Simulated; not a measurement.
# SnPd2, B3LYP5: a self-consistent calculation at fixed positions

Program: an electronic-structure code (development build), plane waves with its own PAW datasets. The system is an isolated atom, molecule or cluster in a periodic box.

## Input

Lengths are in Å, energies in eV and positions fractional. Keys for the starting density, mixing and convergence are left out.

```yaml
crystal:
  lattice:
    - [11.417651, 0.0, 0.0]
    - [0.0, 11.493678, 0.0]
    - [0.0, 0.0, 11.459392]
  atoms:
    - { symbol: Sn, position: [0.481670939, 0.606267176, 0.587624271] }
    - { symbol: Pd, position: [0.389389533, 0.386813846, 0.612028812], spin: 1 }
    - { symbol: Pd, position: [0.610610467, 0.613186154, 0.387971188], spin: 1 }
kpoints:
  mp_grid: { grid: [1, 1, 1], shift: [0, 0, 0] }
magnetization:
  spin_polarized: true
scf:
  occupations: { method: fermi_dirac }
hamiltonian:
  pseudopotentials: { kind: paw }
  xc: b3lyp5
basis:
  ecutwfc: 420
```

## Result

- Free energy: -19989.1339 eV per cell, -6663.0446 eV per atom (its zero depends on the PAW datasets)
- Energy extrapolated to zero smearing: -19989.1333 eV per cell
- Valence electrons: 50
- k-points at the start of the run: 1
- Spin: collinear
- Total spin moment of the cell: about 2.0 μB

Electrons near each atom are the smooth valence density's integral over a sphere (radii in Å: Sn 1.40, Pd 1.40). The spheres may overlap, only waves up to 11 Å⁻¹ are summed, and the values aren't ionic charges. The spin moments are the program's own, from other spheres that don't overlap.

| Atom | Electrons | Spin moment, μB |
|---|---|---|
| Sn 1 | 12.02 | 0.22 |
| Pd 2 | 17.03 | 0.25 |
| Pd 3 | 17.03 | 0.24 |

Long-wave Fourier components of the smooth valence density, as its integral over the cell times exp(-iG·r), in electrons:

| h k l | d, Å | Re | Im |
|---|---|---|---|
| 0 1 0 | 11.494 | -36.9 | 8.21 |
| 0 0 1 | 11.459 | -38.0 | 6.94 |
| 1 0 0 | 11.418 | -40.0 | -1.53 |
| 0 1 1 | 8.115 | 38.2 | -11.9 |
| 0 1 -1 | 8.115 | 17.9 | -1.47 |
| 1 1 0 | 8.100 | 16.4 | -6.59 |
| 1 -1 0 | 8.100 | 42.8 | 9.02 |
| 1 0 1 | 8.088 | 45.3 | -5.41 |
| 1 0 -1 | 8.088 | 15.8 | 7.74 |
| 1 1 1 | 6.615 | -30.5 | 10.9 |
| 1 1 -1 | 6.615 | 4.62 | 0.02 |
| 1 -1 1 | 6.615 | -36.5 | -2.83 |
| 1 -1 -1 | 6.615 | -28.2 | -11.8 |
| 0 2 0 | 5.747 | 7.54 | -11.2 |

This state isn't known to be the ground state.
